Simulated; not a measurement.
# Zn5K, PBE: a self-consistent calculation at fixed positions

Program: an electronic-structure code (development build), plane waves with its own PAW datasets. The cell is a known structure type with other elements put in, then strained and with its atoms displaced. It was generated, and needn't be a real material.

## Input

Lengths are in Å, energies in eV and positions fractional. Keys for the starting density, mixing and convergence are left out.

```yaml
crystal:
  lattice:
    - [2.700393, 4.752882, -0.019184]
    - [-2.715634, 4.761681, -0.003266]
    - [-0.012636, -0.010289, 4.28294]
  atoms:
    - { symbol: Zn, position: [0.334683, 0.345965, 0.98693] }
    - { symbol: Zn, position: [0.69217, 0.645694, 0.977015] }
    - { symbol: K, position: [0.002953, 0.000235, 0.936021] }
    - { symbol: Zn, position: [0.503293, 0.504367, 0.491657] }
    - { symbol: Zn, position: [0.505723, 0.992678, 0.501276] }
    - { symbol: Zn, position: [0.997883, 0.482007, 0.511709] }
kpoints:
  mp_grid: { grid: [4, 4, 4], shift: [0.0, 0.5, 0.0] }
magnetization:
  spin_polarized: false
scf:
  occupations: { method: fermi_dirac, width: 0.1152 }
  lower_state_search: "off"
hamiltonian:
  pseudopotentials: { kind: paw }
  xc: pbe
basis:
  ecutwfc: 420
```

## Result

- Free energy: -18132.6193 eV per cell, -3022.1032 eV per atom (its zero depends on the PAW datasets)
- Energy extrapolated to zero smearing: -18132.5803 eV per cell
- Valence electrons: 69
- k-points at the start of the run: 32
- Spin: not polarised

Electrons near each atom are the smooth valence density's integral over a sphere (radii in Å: Zn 1.40, K 1.40). The spheres may overlap, only waves up to 11 Å⁻¹ are summed, and the values aren't ionic charges.

| Atom | Electrons |
|---|---|
| Zn 1 | 11.28 |
| Zn 2 | 11.33 |
| K 3 | 7.98 |
| Zn 4 | 11.33 |
| Zn 5 | 11.27 |
| Zn 6 | 11.34 |

Long-wave Fourier components of the smooth valence density, as its integral over the cell times exp(-iG·r), in electrons:

| h k l | d, Å | Re | Im |
|---|---|---|---|
| 1 1 0 | 4.757 | -13.0 | -1.46 |
| 0 1 0 | 4.713 | -15.3 | -0.73 |
| 1 0 0 | 4.700 | -12.2 | 1.33 |
| 0 0 1 | 4.283 | -3.95 | 5.07 |
| 1 1 -1 | 3.191 | 4.84 | 2.10 |
| 1 0 -1 | 3.178 | 6.65 | -2.41 |
| 1 1 1 | 3.175 | 5.86 | 1.98 |
| 0 1 1 | 3.174 | 3.02 | 0.80 |
| 0 1 -1 | 3.165 | 3.66 | -0.76 |
| 1 0 1 | 3.154 | 5.58 | 2.15 |
| 1 2 0 | 2.741 | 12.3 | 1.45 |
| 2 1 0 | 2.733 | 12.5 | -3.22 |
| 1 -1 0 | 2.708 | 12.2 | -0.32 |
| 2 2 0 | 2.379 | 17.5 | 2.05 |

This state isn't known to be the ground state.
